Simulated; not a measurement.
# HoBi2ClO4Sc3Ir3, a composed functional: a self-consistent calculation at fixed positions

Program: an electronic-structure code (development build), plane waves with its own PAW datasets. The cell is a stack of two films. It was generated, and needn't be a real material.

## Input

Lengths are in Å, energies in eV and positions fractional. Keys for the starting density, mixing and convergence are left out.

```yaml
crystal:
  lattice:
    - [3.541523, 0.012804, 0.084601]
    - [-0.012804, -3.581711, -0.03762]
    - [0.459185, 0.204187, 20.514519]
  atoms:
    - { symbol: Ho, position: [0.19416, 0.55011, 0.432542] }
    - { symbol: Bi, position: [0.689944, 0.046617, 0.274181] }
    - { symbol: Bi, position: [0.681744, 0.04703, 0.032347] }
    - { symbol: Cl, position: [0.203652, 0.546257, 0.15701] }
    - { symbol: O, position: [0.210715, 0.059455, 0.344806] }
    - { symbol: O, position: [0.663792, 0.553833, 0.34484] }
    - { symbol: O, position: [0.192963, 0.052259, 0.521845] }
    - { symbol: O, position: [0.68507, 0.516208, 0.517104] }
    - { symbol: Sc, position: [0.251632, 0.097028, 0.611596] }
    - { symbol: Sc, position: [0.259619, 0.100504, 0.750336] }
    - { symbol: Sc, position: [0.24765, 0.095916, 0.886774] }
    - { symbol: Ir, position: [0.757744, 0.589861, 0.676585] }
    - { symbol: Ir, position: [0.754866, 0.614613, 0.820408] }
    - { symbol: Ir, position: [0.765936, 0.59852, 0.958788] }
kpoints:
  mp_grid: { grid: [5, 5, 1], shift: [0.5, 0.5, 0.5] }
magnetization:
  spin_polarized: false
scf:
  occupations: { method: methfessel_paxton, width: 0.119 }
  lower_state_search: "off"
hamiltonian:
  pseudopotentials: { kind: paw }
  xc: { exchange: { pbe: 0.51, rpw86: 0.49 }, correlation: lyp }
basis:
  ecutwfc: 420
```

## Result

- Free energy: -81876.5733 eV per cell, -5848.3267 eV per atom (its zero depends on the PAW datasets)
- Energy extrapolated to zero smearing: -81876.5669 eV per cell
- Valence electrons: 166
- k-points at the start of the run: 13
- Spin: not polarised

Electrons near each atom are the smooth valence density's integral over a sphere (radii in Å: Ho 1.40, Bi 1.40, Cl 1.28, O 0.95, Sc 1.40, Ir 1.40). The spheres may overlap, only waves up to 11 Å⁻¹ are summed, and the values aren't ionic charges.

| Atom | Electrons |
|---|---|
| Ho 1 | 18.79 |
| Bi 2 | 12.67 |
| Bi 3 | 13.33 |
| Cl 4 | 6.15 |
| O 5 | 5.62 |
| O 6 | 5.61 |
| O 7 | 5.56 |
| O 8 | 5.38 |
| Sc 9 | 9.94 |
| Sc 10 | 9.67 |
| Sc 11 | 9.68 |
| Ir 12 | 15.94 |
| Ir 13 | 15.97 |
| Ir 14 | 16.48 |

Long-wave Fourier components of the smooth valence density, as its integral over the cell times exp(-iG·r), in electrons:

| h k l | d, Å | Re | Im |
|---|---|---|---|
| 0 0 1 | 20.494 | -5.54 | 19.1 |
| 0 0 2 | 10.247 | 4.16 | 23.2 |
| 0 0 3 | 6.832 | 15.7 | -2.40 |
| 0 0 4 | 5.124 | 5.72 | 5.06 |
| 0 0 5 | 4.099 | 1.97 | -10.5 |
| 0 1 0 | 3.581 | -11.5 | 7.51 |
| 0 1 -1 | 3.540 | 14.5 | 8.82 |
| 1 0 0 | 3.539 | -0.65 | 11.0 |
| 0 1 1 | 3.516 | 5.02 | -3.86 |
| 1 0 1 | 3.514 | -11.8 | 31.4 |
| 1 0 -1 | 3.460 | 1.44 | 25.7 |
| 0 0 6 | 3.416 | 13.1 | 9.86 |
| 0 1 -2 | 3.402 | -2.00 | 13.3 |
| 1 0 2 | 3.393 | 6.11 | -4.60 |

This state isn't known to be the ground state.
